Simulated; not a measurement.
# Rb2C2Si2S8, PBE: a self-consistent calculation at fixed positions

Program: an electronic-structure code (development build), plane waves with its own PAW datasets. The cell is a known structure type with other elements put in, at an estimated volume. It was generated, and needn't be a real material.

## Input

Lengths are in Å, energies in eV and positions fractional. Keys for the starting density, mixing and convergence are left out.

```yaml
crystal:
  lattice:
    - [6.119526, 0.0, 0.0]
    - [0.0, 6.353029, 0.0]
    - [-2.57832, 0.0, 7.893985]
  atoms:
    - { symbol: Rb, position: [0.2699, 0.1877, 0.0642] }
    - { symbol: Rb, position: [0.7301, 0.6877, 0.9358] }
    - { symbol: C, position: [0.23071, 0.16631, 0.54946] }
    - { symbol: C, position: [0.76929, 0.66631, 0.45054] }
    - { symbol: Si, position: [0.2179, 0.7034, 0.326] }
    - { symbol: Si, position: [0.7821, 0.2034, 0.674] }
    - { symbol: S, position: [0.0175, 0.4392, 0.2998] }
    - { symbol: S, position: [0.9825, 0.9392, 0.7002] }
    - { symbol: S, position: [0.9751, 0.9384, 0.2815] }
    - { symbol: S, position: [0.0249, 0.4384, 0.7185] }
    - { symbol: S, position: [0.5833, 0.2025, 0.8298] }
    - { symbol: S, position: [0.4167, 0.7025, 0.1702] }
    - { symbol: S, position: [0.4254, 0.7592, 0.569] }
    - { symbol: S, position: [0.5746, 0.2592, 0.431] }
kpoints:
  mp_grid: { grid: [3, 3, 3], shift: [0.0, 0.5, 0.0] }
magnetization:
  spin_polarized: false
scf:
  occupations: { method: fermi_dirac, width: 0.0305 }
  lower_state_search: "off"
hamiltonian:
  pseudopotentials: { kind: paw }
  xc: pbe
basis:
  ecutwfc: 420
```

## Result

- Free energy: -15518.1193 eV per cell, -1108.4371 eV per atom (its zero depends on the PAW datasets)
- Energy extrapolated to zero smearing: -15518.0971 eV per cell
- Valence electrons: 82
- k-points at the start of the run: 10
- Spin: not polarised

Electrons near each atom are the smooth valence density's integral over a sphere (radii in Å: Rb 1.40, C 1.06, Si 1.40, S 1.32). The spheres may overlap, only waves up to 11 Å⁻¹ are summed, and the values aren't ionic charges.

| Atom | Electrons |
|---|---|
| Rb 1 | 7.50 |
| Rb 2 | 7.50 |
| C 3 | 2.87 |
| C 4 | 2.87 |
| Si 5 | 4.62 |
| Si 6 | 4.62 |
| S 7 | 5.30 |
| S 8 | 5.30 |
| S 9 | 5.30 |
| S 10 | 5.30 |
| S 11 | 5.40 |
| S 12 | 5.40 |
| S 13 | 5.28 |
| S 14 | 5.28 |

Long-wave Fourier components of the smooth valence density, as its integral over the cell times exp(-iG·r), in electrons:

| h k l | d, Å | Re | Im |
|---|---|---|---|
| 0 0 1 | 7.894 | -5.48 | 0.00 |
| 1 0 0 | 5.817 | 2.24 | 0.00 |
| 1 0 -1 | 5.583 | 6.11 | 0.00 |
| 0 1 1 | 4.949 | 5.05 | 2.53 |
| 0 1 -1 | 4.949 | -5.05 | -2.53 |
| 1 1 0 | 4.290 | -5.20 | -3.18 |
| 1 -1 0 | 4.290 | 5.20 | -3.18 |
| 1 1 -1 | 4.194 | -6.73 | -0.03 |
| 1 -1 -1 | 4.194 | 6.73 | -0.03 |
| 1 0 1 | 4.113 | -10.9 | 0.00 |
| 0 0 2 | 3.947 | -2.23 | 0.00 |
| 1 0 -2 | 3.872 | -0.42 | 0.00 |
| 1 1 1 | 3.452 | -7.61 | -2.51 |
| 1 -1 1 | 3.452 | 7.61 | -2.51 |

This state isn't known to be the ground state.
